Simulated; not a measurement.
# K2PtCl6, PBE: a self-consistent calculation at fixed positions

Program: an electronic-structure code (development build), plane waves with its own PAW datasets. The cell matches entry 2105526 of the Crystallography Open Database, at 1.022 times its volume per atom.

## Input

Lengths are in Å, energies in eV and positions fractional. Keys for the starting density, mixing and convergence are left out.

```yaml
crystal:
  lattice:
    - [0.0, 4.881341, 4.881341]
    - [4.881341, 0.0, 4.881341]
    - [4.881341, 4.881341, 0.0]
  atoms:
    - { symbol: K, position: [0.25, 0.25, 0.25] }
    - { symbol: K, position: [0.75, 0.75, 0.75] }
    - { symbol: Pt, position: [0.0, 0.0, 0.0] }
    - { symbol: Cl, position: [0.76098, 0.23902, 0.23902] }
    - { symbol: Cl, position: [0.23902, 0.76098, 0.23902] }
    - { symbol: Cl, position: [0.23902, 0.76098, 0.76098] }
    - { symbol: Cl, position: [0.76098, 0.23902, 0.76098] }
    - { symbol: Cl, position: [0.23902, 0.23902, 0.76098] }
    - { symbol: Cl, position: [0.76098, 0.76098, 0.23902] }
kpoints:
  mp_grid: { grid: [3, 3, 3], shift: [0.0, 0.0, 0.0] }
magnetization:
  spin_polarized: false
scf:
  occupations: { method: fermi_dirac }
  lower_state_search: "off"
hamiltonian:
  pseudopotentials: { kind: paw }
  xc: pbe
basis:
  ecutwfc: 420
```

## Result

- Free energy: -22086.5157 eV per cell, -2454.0573 eV per atom (its zero depends on the PAW datasets)
- Energy extrapolated to zero smearing: -22086.5156 eV per cell
- Valence electrons: 78
- k-points at the start of the run: 4
- Spin: not polarised

Electrons near each atom are the smooth valence density's integral over a sphere (radii in Å: K 1.40, Pt 1.40, Cl 1.28). The spheres may overlap, only waves up to 11 Å⁻¹ are summed, and the values aren't ionic charges.

| Atom | Electrons |
|---|---|
| K 1 | 7.79 |
| K 2 | 7.79 |
| Pt 3 | 17.16 |
| Cl 4 | 6.23 |
| Cl 5 | 6.23 |
| Cl 6 | 6.23 |
| Cl 7 | 6.23 |
| Cl 8 | 6.23 |
| Cl 9 | 6.23 |

Long-wave Fourier components of the smooth valence density, as its integral over the cell times exp(-iG·r), in electrons:

| h k l | d, Å | Re | Im |
|---|---|---|---|
| 0 0 1 | 5.636 | 17.6 | 0.00 |
| 0 1 0 | 5.636 | 17.6 | 0.00 |
| 1 0 0 | 5.636 | 17.6 | 0.00 |
| 1 1 1 | 5.636 | 17.6 | 0.00 |
| 0 1 1 | 4.881 | 11.6 | 0.00 |
| 1 0 1 | 4.881 | 11.6 | 0.00 |
| 1 1 0 | 4.881 | 11.6 | 0.00 |
| 1 2 1 | 3.452 | 14.9 | 0.00 |
| 2 1 1 | 3.452 | 14.9 | 0.00 |
| 0 1 -1 | 3.452 | 14.9 | 0.00 |
| 1 0 -1 | 3.452 | 14.9 | 0.00 |
| 1 1 2 | 3.452 | 14.9 | 0.00 |
| 1 -1 0 | 3.452 | 14.9 | 0.00 |
| 0 1 2 | 2.944 | 10.1 | 0.00 |

This state isn't known to be the ground state.
